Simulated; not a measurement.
# Br6Rb2U, PBE: a self-consistent calculation at fixed positions

Program: an electronic-structure code (development build), plane waves with its own PAW datasets. The cell matches entry 1530945 of the Crystallography Open Database, at 1.047 times its volume per atom.

## Input

Lengths are in Å, energies in eV and positions fractional. Keys for the starting density, mixing and convergence are left out.

```yaml
crystal:
  lattice:
    - [0.0, 5.55414237, 5.55414237]
    - [5.55414237, 0.0, 5.55414237]
    - [5.55414237, 5.55414237, 0.0]
  atoms:
    - { symbol: Br, position: [0.75, 0.25, 0.25], spin: 0.0 }
    - { symbol: Br, position: [0.25, 0.75, 0.25], spin: 0.0 }
    - { symbol: Br, position: [0.25, 0.75, 0.75], spin: 0.0 }
    - { symbol: Br, position: [0.75, 0.25, 0.75], spin: 0.0 }
    - { symbol: Br, position: [0.25, 0.25, 0.75], spin: 0.0 }
    - { symbol: Br, position: [0.75, 0.75, 0.25], spin: 0.0 }
    - { symbol: Rb, position: [0.25, 0.25, 0.25], spin: 0.0 }
    - { symbol: Rb, position: [0.75, 0.75, 0.75], spin: 0.0 }
    - { symbol: U, position: [0.0, 0.0, 0.0], spin: 2.0 }
kpoints:
  mp_grid: { grid: [3, 3, 3], shift: [0.0, 0.0, 0.0] }
magnetization:
  spin_polarized: true
scf:
  occupations: { method: fermi_dirac }
hamiltonian:
  pseudopotentials: { kind: paw }
  xc: pbe
basis:
  ecutwfc: 420
```

## Result

- Free energy: -37338.6571 eV per cell, -4148.7397 eV per atom (its zero depends on the PAW datasets)
- Energy extrapolated to zero smearing: -37338.5550 eV per cell
- Valence electrons: 74
- k-points at the start of the run: 4
- Spin: collinear
- Total spin moment of the cell: about 2.0 μB

Electrons near each atom are the smooth valence density's integral over a sphere (radii in Å: Br 1.40, Rb 1.40, U 1.40). The spheres may overlap, only waves up to 11 Å⁻¹ are summed, and the values aren't ionic charges. The spin moments are the program's own, from other spheres that don't overlap.

| Atom | Electrons | Spin moment, μB |
|---|---|---|
| Br 1 | 6.10 | -0.02 |
| Br 2 | 6.10 | -0.02 |
| Br 3 | 6.10 | -0.02 |
| Br 4 | 6.10 | -0.02 |
| Br 5 | 6.10 | -0.02 |
| Br 6 | 6.10 | -0.02 |
| Rb 7 | 7.42 | 0.00 |
| Rb 8 | 7.42 | 0.00 |
| U 9 | 10.87 | 1.92 |

Long-wave Fourier components of the smooth valence density, as the integral over the cell of the density times exp(-iG·r), in electrons:

| h k l | d, Å | Re | Im |
|---|---|---|---|
| 0 0 1 | 6.413 | 11.0 | 0.00 |
| 0 1 0 | 6.413 | 11.0 | 0.00 |
| 1 0 0 | 6.413 | 11.0 | 0.00 |
| 1 1 1 | 6.413 | 11.0 | 0.00 |
| 0 1 1 | 5.554 | 7.62 | 0.00 |
| 1 0 1 | 5.554 | 7.62 | 0.00 |
| 1 1 0 | 5.554 | 7.62 | 0.00 |
| 0 1 -1 | 3.927 | 10.2 | 0.00 |
| 1 0 -1 | 3.927 | 10.2 | 0.00 |
| 1 1 2 | 3.927 | 10.2 | 0.00 |
| 1 2 1 | 3.927 | 10.2 | 0.00 |
| 1 -1 0 | 3.927 | 10.2 | 0.00 |
| 2 1 1 | 3.927 | 10.2 | 0.00 |
| 0 1 2 | 3.349 | 6.41 | 0.00 |

This state isn't known to be the ground state. An open f shell has many self-consistent states, and a run often ends in a higher one.
